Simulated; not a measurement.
# Cu4Nd4Mg2, PBE: a self-consistent calculation at fixed positions

Program: an electronic-structure code (development build), plane waves with its own PAW datasets. The cell matches entry 7222592 of the Crystallography Open Database, at 0.997 times its volume per atom.

## Input

Lengths are in Å, energies in eV and positions fractional. Keys for the starting density, mixing and convergence are left out.

```yaml
crystal:
  lattice:
    - [7.77447147, 0.0, 0.0]
    - [0.0, 7.77447147, 0.0]
    - [0.0, 0.0, 3.83619173]
  atoms:
    - { symbol: Cu, position: [0.3783, 0.8783, 0.0], spin: 1.0 }
    - { symbol: Cu, position: [0.1217, 0.3783, 0.0], spin: -1.0 }
    - { symbol: Cu, position: [0.6217, 0.1217, 0.0], spin: 1.0 }
    - { symbol: Cu, position: [0.8783, 0.6217, 0.0], spin: -1.0 }
    - { symbol: Nd, position: [0.17225, 0.67225, 0.5], spin: 3.0 }
    - { symbol: Nd, position: [0.32775, 0.17225, 0.5], spin: -3.0 }
    - { symbol: Nd, position: [0.82775, 0.32775, 0.5], spin: 3.0 }
    - { symbol: Nd, position: [0.67225, 0.82775, 0.5], spin: -3.0 }
    - { symbol: Mg, position: [0.0, 0.0, 0.0], spin: 0.0 }
    - { symbol: Mg, position: [0.5, 0.5, 0.0], spin: 0.0 }
kpoints:
  mp_grid: { grid: [3, 3, 5], shift: [0.0, 0.0, 0.5] }
magnetization:
  spin_polarized: true
scf:
  occupations: { method: fermi_dirac }
hamiltonian:
  pseudopotentials: { kind: paw }
  xc: pbe
basis:
  ecutwfc: 420
```

## Result

- Free energy: -59674.0140 eV per cell, -5967.4014 eV per atom (its zero depends on the PAW datasets)
- Energy extrapolated to zero smearing: -59673.6388 eV per cell
- Valence electrons: 152
- k-points at the start of the run: 23 (the crystal's symmetry wasn't imposed)
- Spin: collinear
- Total spin moment of the cell: about 0.0 μB

Electrons near each atom are the smooth valence density's integral over a sphere (radii in Å: Cu 1.40, Nd 1.40, Mg 1.40). The spheres may overlap, only waves up to 11 Å⁻¹ are summed, and the values aren't ionic charges. The spin moments are the program's own, from other spheres that don't overlap.

| Atom | Electrons | Spin moment, μB |
|---|---|---|
| Cu 1 | 18.51 | 0.00 |
| Cu 2 | 18.51 | 0.00 |
| Cu 3 | 18.51 | 0.00 |
| Cu 4 | 18.51 | 0.00 |
| Nd 5 | 11.56 | 3.34 |
| Nd 6 | 11.56 | -3.34 |
| Nd 7 | 11.56 | 3.34 |
| Nd 8 | 11.56 | -3.34 |
| Mg 9 | 8.90 | 0.00 |
| Mg 10 | 8.90 | 0.00 |

Long-wave Fourier components of the smooth valence density, as its integral over the cell times exp(-iG·r), in electrons:

| h k l | d, Å | Re | Im |
|---|---|---|---|
| 1 1 0 | 5.497 | -28.3 | 0.00 |
| 1 -1 0 | 5.497 | -28.3 | 0.00 |
| 0 2 0 | 3.887 | -0.79 | 0.00 |
| 2 0 0 | 3.887 | -0.79 | 0.00 |
| 0 0 1 | 3.836 | 45.8 | 0.00 |
| 1 2 0 | 3.477 | 20.1 | 0.00 |
| 1 -2 0 | 3.477 | -20.2 | 0.00 |
| 2 1 0 | 3.477 | -20.2 | 0.00 |
| 2 -1 0 | 3.477 | 20.2 | 0.00 |
| 1 1 1 | 3.146 | -10.3 | 0.00 |
| 1 1 -1 | 3.146 | -10.3 | 0.00 |
| 1 -1 1 | 3.146 | -10.3 | 0.00 |
| 1 -1 -1 | 3.146 | -10.3 | 0.00 |
| 2 2 0 | 2.749 | 21.0 | 0.00 |

This state isn't known to be the ground state. An open f shell has many self-consistent states, and a run often ends in a higher one.
